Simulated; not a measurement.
# Sn2Cd2Se8Li4, r2SCAN: a self-consistent calculation at fixed positions

Program: an electronic-structure code (development build), plane waves with its own PAW datasets. The cell is a known structure type with other elements put in, at an estimated volume, with no exact symmetry. It was generated, and needn't be a real material.

## Input

Lengths are in Å, energies in eV and positions fractional. Keys for the starting density, mixing and convergence are left out.

```yaml
crystal:
  lattice:
    - [8.15019969, -0.27463641, -0.0377328]
    - [-0.24056068, 7.46400171, 0.02587194]
    - [-0.03077451, 0.02409065, 6.87890404]
  atoms:
    - { symbol: Sn, position: [0.47885, 0.169815, 0.818573] }
    - { symbol: Sn, position: [0.022686, 0.825461, 0.328501] }
    - { symbol: Cd, position: [0.489931, 0.838696, 0.299958] }
    - { symbol: Cd, position: [0.015464, 0.176194, 0.801949] }
    - { symbol: Se, position: [0.485622, 0.1902, 0.172647] }
    - { symbol: Se, position: [0.012585, 0.836756, 0.661806] }
    - { symbol: Se, position: [0.519821, 0.853371, 0.699865] }
    - { symbol: Se, position: [0.043888, 0.184084, 0.234069] }
    - { symbol: Se, position: [0.240332, 0.326191, 0.677936] }
    - { symbol: Se, position: [0.221512, 0.655917, 0.163295] }
    - { symbol: Se, position: [0.723047, 0.363438, 0.700402] }
    - { symbol: Se, position: [0.763822, 0.691597, 0.182878] }
    - { symbol: Li, position: [0.297149, 0.360159, 0.32867] }
    - { symbol: Li, position: [0.259821, 0.694663, 0.797984] }
    - { symbol: Li, position: [0.736665, 0.357692, 0.298559] }
    - { symbol: Li, position: [0.767622, 0.678845, 0.811749] }
kpoints:
  mp_grid: { grid: [3, 3, 3], shift: [0.5, 0.5, 0.0] }
magnetization:
  spin_polarized: false
scf:
  occupations: { method: fermi_dirac }
  lower_state_search: "off"
hamiltonian:
  pseudopotentials: { kind: paw }
  xc: r2scan
basis:
  ecutwfc: 500
```

## Result

- Free energy: -73271.6495 eV per cell, -4579.4781 eV per atom (its zero depends on the PAW datasets)
- Energy extrapolated to zero smearing: -73271.6494 eV per cell
- Valence electrons: 208
- k-points at the start of the run: 14
- Spin: not polarised

Electrons near each atom are the smooth valence density's integral over a sphere (radii in Å: Sn 1.40, Cd 1.40, Se 1.40, Li 1.40). The spheres may overlap, only waves up to 11 Å⁻¹ are summed, and the values aren't ionic charges.

| Atom | Electrons |
|---|---|
| Sn 1 | 12.32 |
| Sn 2 | 12.43 |
| Cd 3 | 18.62 |
| Cd 4 | 18.77 |
| Se 5 | 15.18 |
| Se 6 | 15.27 |
| Se 7 | 15.08 |
| Se 8 | 14.96 |
| Se 9 | 15.31 |
| Se 10 | 15.17 |
| Se 11 | 15.05 |
| Se 12 | 15.13 |
| Li 13 | 2.98 |
| Li 14 | 2.74 |
| Li 15 | 2.58 |
| Li 16 | 2.80 |

Long-wave Fourier components of the smooth valence density, as its integral over the cell times exp(-iG·r), in electrons:

| h k l | d, Å | Re | Im |
|---|---|---|---|
| 1 0 0 | 8.137 | 1.05 | -11.1 |
| 0 1 0 | 7.452 | 22.4 | -1.13 |
| 0 0 1 | 6.879 | -1.96 | 0.39 |
| 1 -1 0 | 5.685 | 6.32 | -0.90 |
| 1 1 0 | 5.324 | -11.7 | -8.26 |
| 1 0 -1 | 5.276 | -0.30 | -6.30 |
| 1 0 1 | 5.231 | -9.16 | 6.34 |
| 0 1 1 | 5.071 | 32.2 | -11.5 |
| 0 1 -1 | 5.038 | -40.0 | -13.1 |
| 1 -1 -1 | 4.406 | -3.90 | -6.53 |
| 1 -1 1 | 4.358 | -3.41 | 4.70 |
| 1 1 -1 | 4.212 | -8.09 | -3.12 |
| 1 1 1 | 4.208 | 1.04 | 8.92 |
| 2 0 0 | 4.068 | 41.0 | -17.4 |

This state isn't known to be the ground state.
